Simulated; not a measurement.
# K2Er2Se4, PBE: a self-consistent calculation at fixed positions

Program: an electronic-structure code (development build), plane waves with its own PAW datasets. The cell is a slab in vacuum. It was generated, and needn't be a real material.

## Input

Lengths are in Å, energies in eV and positions fractional. Keys for the starting density, mixing and convergence are left out.

```yaml
crystal:
  lattice:
    - [4.052459, 0.0, 0.0]
    - [1.993475, -3.764521, 0.0]
    - [0.0, 0.0, 26.563535]
  atoms:
    - { symbol: K, position: [0.445293, 0.500989, 0.045583], spin: 0.0 }
    - { symbol: K, position: [0.140311, 0.200717, 0.341104], spin: 0.0 }
    - { symbol: Er, position: [0.791764, 0.833523, 0.184858], spin: 3.0 }
    - { symbol: Er, position: [0.566327, 0.510901, 0.483607], spin: -3.0 }
    - { symbol: Se, position: [0.128441, 0.160332, 0.130276], spin: 0.0 }
    - { symbol: Se, position: [0.771905, 0.906021, 0.416569], spin: 0.0 }
    - { symbol: Se, position: [0.483998, 0.509718, 0.254189], spin: 0.0 }
    - { symbol: Se, position: [0.202985, 0.146203, 0.550389], spin: 0.0 }
kpoints:
  mp_grid: { grid: [5, 5, 1], shift: [0.0, 0.5, 0.0] }
magnetization:
  spin_polarized: true
scf:
  occupations: { method: fermi_dirac }
hamiltonian:
  pseudopotentials: { kind: paw }
  xc: pbe
basis:
  ecutwfc: 420
```

## Result

- Free energy: -49137.2142 eV per cell, -6142.1518 eV per atom (its zero depends on the PAW datasets)
- Energy extrapolated to zero smearing: -49137.0853 eV per cell
- Valence electrons: 126
- k-points at the start of the run: 13
- Spin: collinear
- Total spin moment of the cell: about -0.2 μB

Electrons near each atom are the smooth valence density's integral over a sphere (radii in Å: K 1.40, Er 1.40, Se 1.40). The spheres may overlap, only waves up to 11 Å⁻¹ are summed, and the values aren't ionic charges. The spin moments are the program's own, from other spheres that don't overlap.

| Atom | Electrons | Spin moment, μB |
|---|---|---|
| K 1 | 7.83 | 0.00 |
| K 2 | 7.87 | 0.00 |
| Er 3 | 19.82 | 2.64 |
| Er 4 | 19.74 | -2.71 |
| Se 5 | 15.14 | 0.01 |
| Se 6 | 15.06 | -0.03 |
| Se 7 | 14.98 | 0.02 |
| Se 8 | 14.85 | -0.08 |

Long-wave Fourier components of the smooth valence density, as its integral over the cell times exp(-iG·r), in electrons:

| h k l | d, Å | Re | Im |
|---|---|---|---|
| 0 0 1 | 26.564 | -27.8 | -62.8 |
| 0 0 2 | 13.282 | 13.6 | -18.6 |
| 0 0 3 | 8.854 | -45.1 | -4.03 |
| 0 0 4 | 6.641 | 11.7 | 13.8 |
| 0 0 5 | 5.313 | 1.62 | 3.59 |
| 0 0 6 | 4.427 | 4.85 | -6.72 |
| 0 0 7 | 3.795 | 7.10 | -0.79 |
| 0 1 0 | 3.764 | -0.09 | -3.15 |
| 0 1 1 | 3.727 | 9.31 | 2.74 |
| 0 1 -1 | 3.727 | -6.34 | 4.73 |
| 0 1 2 | 3.622 | -10.9 | -17.6 |
| 0 1 -2 | 3.622 | 2.93 | -3.52 |
| 1 0 0 | 3.581 | -10.7 | 5.88 |
| 1 1 0 | 3.555 | 1.95 | -9.34 |

This state isn't known to be the ground state. An open f shell has many self-consistent states, and a run often ends in a higher one.
